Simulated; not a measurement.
# As4Mn4Yb2, PBE: a self-consistent calculation at fixed positions

Program: an electronic-structure code (development build), plane waves with its own PAW datasets. The cell is strained, with displaced atoms. It was generated, and needn't be a real material.

## Input

Lengths are in Å, energies in eV and positions fractional. Keys for the starting density, mixing and convergence are left out.

```yaml
crystal:
  lattice:
    - [6.216459, 3.730055, 0.005532]
    - [-2.02189, 3.642996, -0.087343]
    - [0.076524, -0.122018, 6.932345]
  atoms:
    - { symbol: As, position: [0.153077, 0.522732, 0.277093] }
    - { symbol: As, position: [0.663109, 0.039573, 0.235852] }
    - { symbol: As, position: [0.337109, 0.021946, 0.740579] }
    - { symbol: As, position: [0.814853, 0.535324, 0.729682] }
    - { symbol: Mn, position: [0.158959, 0.485032, 0.586348] }
    - { symbol: Mn, position: [0.681866, 0.983007, 0.595664] }
    - { symbol: Mn, position: [0.348394, 0.047189, 0.390403] }
    - { symbol: Mn, position: [0.864418, 0.471377, 0.383231] }
    - { symbol: Yb, position: [0.00302, 0.036894, 0.999703] }
    - { symbol: Yb, position: [0.501364, 0.433789, 0.98839] }
kpoints:
  mp_grid: { grid: [3, 4, 3], shift: [0.0, 0.0, 0.5] }
magnetization:
  spin_polarized: false
scf:
  occupations: { method: fermi_dirac }
  lower_state_search: "off"
hamiltonian:
  pseudopotentials: { kind: paw }
  xc: pbe
basis:
  ecutwfc: 420
```

## Result

- Free energy: -62610.6387 eV per cell, -6261.0639 eV per atom (its zero depends on the PAW datasets)
- Energy extrapolated to zero smearing: -62610.3150 eV per cell
- Valence electrons: 168
- k-points at the start of the run: 19
- Spin: not polarised

Electrons near each atom are the smooth valence density's integral over a sphere (radii in Å: As 1.40, Mn 1.40, Yb 1.40). The spheres may overlap, only waves up to 11 Å⁻¹ are summed, and the values aren't ionic charges.

| Atom | Electrons |
|---|---|
| As 1 | 14.52 |
| As 2 | 14.22 |
| As 3 | 14.20 |
| As 4 | 14.27 |
| Mn 5 | 14.60 |
| Mn 6 | 14.41 |
| Mn 7 | 14.37 |
| Mn 8 | 14.57 |
| Yb 9 | 21.98 |
| Yb 10 | 22.07 |

Long-wave Fourier components of the smooth valence density, as its integral over the cell times exp(-iG·r), in electrons:

| h k l | d, Å | Re | Im |
|---|---|---|---|
| 1 0 0 | 7.245 | 1.86 | 1.24 |
| 0 0 1 | 6.928 | -4.25 | -1.35 |
| 1 0 1 | 5.014 | -5.60 | -1.83 |
| 1 0 -1 | 5.001 | -2.76 | 6.28 |
| 0 1 0 | 4.161 | 0.71 | -18.1 |
| 1 1 0 | 3.662 | -16.1 | 7.82 |
| 0 1 -1 | 3.635 | 10.3 | -8.55 |
| 2 0 0 | 3.623 | -3.28 | -0.24 |
| 1 -1 0 | 3.557 | -9.48 | -5.82 |
| 0 1 1 | 3.503 | -0.19 | -7.72 |
| 0 0 2 | 3.464 | 5.35 | 2.11 |
| 1 1 -1 | 3.286 | 40.0 | 1.74 |
| 2 0 1 | 3.214 | 36.3 | -7.72 |
| 1 -1 1 | 3.213 | 62.6 | 6.99 |

This state isn't known to be the ground state.
